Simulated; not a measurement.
# Cl8Be4, PBE: a self-consistent calculation at fixed positions

Program: an electronic-structure code (development build), plane waves with its own PAW datasets. The cell is a slab in vacuum. It was generated, and needn't be a real material.

## Input

Lengths are in Å, energies in eV and positions fractional. Keys for the starting density, mixing and convergence are left out.

```yaml
crystal:
  lattice:
    - [5.229092, 0.0, 0.0]
    - [-2.570249, -9.450688, 0.0]
    - [0.0, 0.0, 20.35275387]
  atoms:
    - { symbol: Cl, position: [0.33433, 0.191933, 0.48102062] }
    - { symbol: Cl, position: [0.570721, 0.666856, 0.61551263] }
    - { symbol: Cl, position: [0.942978, 0.302883, 0.38448737] }
    - { symbol: Cl, position: [0.168904, 0.78, 0.52153329] }
    - { symbol: Cl, position: [0.470435, 0.538012, 0.45896971] }
    - { symbol: Cl, position: [0.733703, 0.024628, 0.59034921] }
    - { symbol: Cl, position: [0.76373, 0.939247, 0.41195803] }
    - { symbol: Cl, position: [0.991008, 0.416188, 0.54304002] }
    - { symbol: Be, position: [0.193298, 0.368758, 0.46190917] }
    - { symbol: Be, position: [0.452426, 0.847021, 0.59903554] }
    - { symbol: Be, position: [0.068457, 0.109965, 0.39285342] }
    - { symbol: Be, position: [0.310794, 0.602391, 0.53362964] }
kpoints:
  mp_grid: { grid: [4, 2, 1], shift: [0.0, 0.0, 0.0] }
magnetization:
  spin_polarized: false
scf:
  occupations: { method: fermi_dirac }
hamiltonian:
  pseudopotentials: { kind: paw }
  xc: pbe
basis:
  ecutwfc: 420
efield:
  axis: 3
  dipole_correction: true
```

## Result

- Free energy: -9021.1818 eV per cell, -751.7652 eV per atom (its zero depends on the PAW datasets)
- Energy extrapolated to zero smearing: -9021.1818 eV per cell
- Valence electrons: 64
- k-points at the start of the run: 6
- Spin: not polarised

Electrons near each atom are the smooth valence density's integral over a sphere (radii in Å: Cl 1.28, Be 1.31). The spheres may overlap, only waves up to 11 Å⁻¹ are summed, and the values aren't ionic charges.

| Atom | Electrons |
|---|---|
| Cl 1 | 6.21 |
| Cl 2 | 6.26 |
| Cl 3 | 6.25 |
| Cl 4 | 6.24 |
| Cl 5 | 6.39 |
| Cl 6 | 6.22 |
| Cl 7 | 6.19 |
| Cl 8 | 6.27 |
| Be 9 | 2.67 |
| Be 10 | 2.07 |
| Be 11 | 1.69 |
| Be 12 | 2.45 |

Long-wave Fourier components of the smooth valence density, as its integral over the cell times exp(-iG·r), in electrons:

| h k l | d, Å | Re | Im |
|---|---|---|---|
| 0 0 1 | 20.353 | -55.9 | 0.19 |
| 0 0 2 | 10.176 | 35.7 | -0.35 |
| 0 1 0 | 9.451 | -1.47 | -0.46 |
| 0 1 1 | 8.572 | -5.96 | -0.15 |
| 0 1 -1 | 8.572 | 9.88 | 1.14 |
| 0 1 2 | 6.925 | 8.19 | 0.33 |
| 0 1 -2 | 6.925 | -14.7 | -1.52 |
| 0 0 3 | 6.784 | -13.0 | 0.41 |
| 0 1 3 | 5.511 | -4.30 | 0.04 |
| 0 1 -3 | 5.511 | 14.2 | 1.48 |
| 0 0 4 | 5.088 | -2.92 | -0.36 |
| 1 0 0 | 5.046 | 0.04 | 2.45 |
| 1 -1 0 | 5.034 | 1.81 | 18.0 |
| 1 0 1 | 4.897 | -0.65 | -4.92 |

This state isn't known to be the ground state.
